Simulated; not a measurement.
# Cs2ReO6Mg, a composed functional: a self-consistent calculation at fixed positions

Program: an electronic-structure code (development build), plane waves with its own PAW datasets. The cell is a known structure type with other elements put in, at an estimated volume. It was generated, and needn't be a real material.

## Input

Lengths are in Å, energies in eV and positions fractional. Keys for the starting density, mixing and convergence are left out.

```yaml
crystal:
  lattice:
    - [0.0, 4.263996, 4.263996]
    - [4.263996, 0.0, 4.263996]
    - [4.263996, 4.263996, 0.0]
  atoms:
    - { symbol: Cs, position: [0.25, 0.25, 0.25] }
    - { symbol: Cs, position: [0.75, 0.75, 0.75] }
    - { symbol: Re, position: [0.0, 0.0, 0.0] }
    - { symbol: O, position: [0.7575, 0.2425, 0.2425] }
    - { symbol: O, position: [0.2425, 0.7575, 0.2425] }
    - { symbol: O, position: [0.2425, 0.7575, 0.7575] }
    - { symbol: O, position: [0.7575, 0.2425, 0.7575] }
    - { symbol: O, position: [0.2425, 0.2425, 0.7575] }
    - { symbol: O, position: [0.7575, 0.7575, 0.2425] }
    - { symbol: Mg, position: [0.5, 0.5, 0.5] }
kpoints:
  mp_grid: { grid: [4, 4, 4], shift: [0.0, 0.0, 0.0] }
magnetization:
  spin_polarized: false
scf:
  occupations: { method: gaussian, width: 0.0155 }
  lower_state_search: "off"
hamiltonian:
  pseudopotentials: { kind: paw }
  xc: { exchange: r2scan, correlation: pbesol }
basis:
  ecutwfc: 500
```

## Result

- Free energy: -27633.1950 eV per cell, -2763.3195 eV per atom (its zero depends on the PAW datasets)
- Energy extrapolated to zero smearing: -27633.1929 eV per cell
- Valence electrons: 79
- k-points at the start of the run: 8
- Spin: not polarised

Electrons near each atom are the smooth valence density's integral over a sphere (radii in Å: Cs 1.40, Re 1.40, O 0.95, Mg 1.40). The spheres may overlap, only waves up to 11 Å⁻¹ are summed, and the values aren't ionic charges.

| Atom | Electrons |
|---|---|
| Cs 1 | 6.76 |
| Cs 2 | 6.76 |
| Re 3 | 13.41 |
| O 4 | 5.58 |
| O 5 | 5.58 |
| O 6 | 5.58 |
| O 7 | 5.58 |
| O 8 | 5.58 |
| O 9 | 5.58 |
| Mg 10 | 9.03 |

Long-wave Fourier components of the smooth valence density, as its integral over the cell times exp(-iG·r), in electrons:

| h k l | d, Å | Re | Im |
|---|---|---|---|
| 0 1 0 | 4.924 | 4.52 | 0.00 |
| 1 0 0 | 4.924 | 4.52 | 0.00 |
| 1 1 1 | 4.924 | 4.52 | 0.00 |
| 0 0 1 | 4.924 | 4.52 | 0.00 |
| 0 1 1 | 4.264 | 18.8 | 0.00 |
| 1 0 1 | 4.264 | 18.8 | 0.00 |
| 1 1 0 | 4.264 | 18.8 | 0.00 |
| 1 1 2 | 3.015 | 12.1 | 0.00 |
| 1 -1 0 | 3.015 | 12.1 | 0.00 |
| 0 1 -1 | 3.015 | 12.1 | 0.00 |
| 1 0 -1 | 3.015 | 12.1 | 0.00 |
| 1 2 1 | 3.015 | 12.1 | 0.00 |
| 2 1 1 | 3.015 | 12.1 | 0.00 |
| 0 2 1 | 2.571 | -0.36 | 0.00 |

This state isn't known to be the ground state.
